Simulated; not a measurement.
# Sn6Gd2, r2SCAN +U: a self-consistent calculation at fixed positions

Program: an electronic-structure code (development build), plane waves with its own PAW datasets. The cell matches entry 1523859 of the Crystallography Open Database, at 0.964 times its volume per atom.

## Input

Lengths are in Å, energies in eV and positions fractional. Keys for the starting density, mixing and convergence are left out.

```yaml
crystal:
  lattice:
    - [4.61256109, 0.0, 0.0]
    - [0.0, 9.22512217, 0.0]
    - [0.0, 0.0, 4.61256109]
  atoms:
    - { symbol: Sn, position: [0.0, 0.25, 0.5] }
    - { symbol: Sn, position: [0.0, 0.75, 0.5] }
    - { symbol: Sn, position: [0.5, 0.0, 0.5] }
    - { symbol: Sn, position: [0.5, 0.5, 0.5] }
    - { symbol: Sn, position: [0.5, 0.25, 0.0] }
    - { symbol: Sn, position: [0.5, 0.75, 0.0] }
    - { symbol: Gd, position: [0.0, 0.0, 0.0], spin: 7.0 }
    - { symbol: Gd, position: [0.0, 0.5, 0.0], spin: -7.0 }
kpoints:
  mp_grid: { grid: [4, 2, 4], shift: [0.5, 0.0, 0.5] }
magnetization:
  spin_polarized: true
scf:
  occupations: { method: gaussian, width: 0.2603 }
hamiltonian:
  pseudopotentials: { kind: paw }
  xc: r2scan
  hubbard:
    projectors: all-electron-ortho-atomic
    sites: [{ species: Gd, l: f, u_eff: 5.52 }]
basis:
  ecutwfc: 500
```

## Result

- Free energy: -54927.3543 eV per cell, -6865.9193 eV per atom (its zero depends on the PAW datasets)
- Energy extrapolated to zero smearing: -54927.3029 eV per cell
- Valence electrons: 120
- k-points at the start of the run: 6
- Spin: collinear
- Total spin moment of the cell: about 0.0 μB

Electrons near each atom are the smooth valence density's integral over a sphere (radii in Å: Sn 1.40, Gd 1.40). The spheres may overlap, only waves up to 11 Å⁻¹ are summed, and the values aren't ionic charges. The spin moments are the program's own, from other spheres that don't overlap.

| Atom | Electrons | Spin moment, μB |
|---|---|---|
| Sn 1 | 12.29 | 0.00 |
| Sn 2 | 12.29 | 0.00 |
| Sn 3 | 12.29 | -0.02 |
| Sn 4 | 12.29 | 0.02 |
| Sn 5 | 12.29 | 0.00 |
| Sn 6 | 12.29 | 0.00 |
| Gd 7 | 15.73 | 7.22 |
| Gd 8 | 15.73 | -7.22 |

Long-wave Fourier components of the smooth valence density, as its integral over the cell times exp(-iG·r), in electrons:

| h k l | d, Å | Re | Im |
|---|---|---|---|
| 0 0 1 | 4.613 | 5.87 | 0.00 |
| 1 0 0 | 4.613 | 5.87 | 0.00 |
| 0 2 0 | 4.613 | 5.85 | 0.00 |
| 1 0 1 | 3.262 | 4.56 | 0.00 |
| 1 0 -1 | 3.262 | 4.56 | 0.00 |
| 0 2 1 | 3.262 | 4.55 | 0.00 |
| 0 2 -1 | 3.262 | 4.55 | 0.00 |
| 1 2 0 | 3.262 | 4.55 | 0.00 |
| 1 -2 0 | 3.262 | 4.55 | 0.00 |
| 1 2 1 | 2.663 | 62.2 | 0.00 |
| 1 2 -1 | 2.663 | 62.2 | 0.00 |
| 1 -2 1 | 2.663 | 62.2 | 0.00 |
| 1 -2 -1 | 2.663 | 62.2 | 0.00 |
| 0 0 2 | 2.306 | 53.0 | 0.00 |

This state isn't known to be the ground state.
